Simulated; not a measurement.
# Ni2S2Bi, r2SCAN: a self-consistent calculation at fixed positions

Program: an electronic-structure code (development build), plane waves with its own PAW datasets. The cell is a known structure type with other elements put in, then strained and with its atoms displaced. It was generated, and needn't be a real material.

## Input

Lengths are in Å, energies in eV and positions fractional. Keys for the starting density, mixing and convergence are left out.

```yaml
crystal:
  lattice:
    - [-0.020399, 3.784664, 4.0e-06]
    - [3.793596, -0.020399, 0.038273]
    - [1.822154, 1.882125, -6.40882]
  atoms:
    - { symbol: Ni, position: [0.771438, 0.218187, 0.497196] }
    - { symbol: Ni, position: [0.285595, 0.754562, 0.497209] }
    - { symbol: S, position: [0.369231, 0.37447, 0.263141] }
    - { symbol: S, position: [0.618634, 0.62524, 0.721621] }
    - { symbol: Bi, position: [0.990582, 0.969154, 0.999502] }
kpoints:
  mp_grid: { grid: [5, 5, 3], shift: [0.0, 0.5, 0.5] }
magnetization:
  spin_polarized: false
scf:
  occupations: { method: fermi_dirac }
  lower_state_search: "off"
hamiltonian:
  pseudopotentials: { kind: paw }
  xc: r2scan
basis:
  ecutwfc: 500
```

## Result

- Free energy: -25913.2379 eV per cell, -5182.6476 eV per atom (its zero depends on the PAW datasets)
- Energy extrapolated to zero smearing: -25913.1495 eV per cell
- Valence electrons: 63
- k-points at the start of the run: 38
- Spin: not polarised

Electrons near each atom are the smooth valence density's integral over a sphere (radii in Å: Ni 1.38, S 1.32, Bi 1.40). The spheres may overlap, only waves up to 11 Å⁻¹ are summed, and the values aren't ionic charges.

| Atom | Electrons |
|---|---|
| Ni 1 | 17.64 |
| Ni 2 | 17.69 |
| S 3 | 5.33 |
| S 4 | 5.38 |
| Bi 5 | 12.58 |

Long-wave Fourier components of the smooth valence density, as its integral over the cell times exp(-iG·r), in electrons:

| h k l | d, Å | Re | Im |
|---|---|---|---|
| 0 0 1 | 6.427 | -22.2 | -0.61 |
| 0 1 0 | 3.658 | 7.69 | 2.09 |
| 1 0 0 | 3.631 | 3.16 | 0.60 |
| 1 0 1 | 3.630 | 6.47 | 0.01 |
| 0 1 1 | 3.618 | 1.59 | 1.27 |
| 0 0 2 | 3.213 | 30.9 | 0.49 |
| 0 1 -1 | 2.869 | 8.02 | 1.02 |
| 1 0 -1 | 2.837 | 12.2 | 0.14 |
| 1 0 2 | 2.836 | 10.1 | 1.18 |
| 0 1 2 | 2.812 | 14.1 | 2.19 |
| 1 -1 0 | 2.693 | -13.8 | 6.01 |
| 1 1 1 | 2.665 | -14.6 | 4.02 |
| 1 -1 1 | 2.497 | 29.6 | -6.92 |
| 1 1 0 | 2.474 | 30.1 | -0.72 |

This state isn't known to be the ground state.
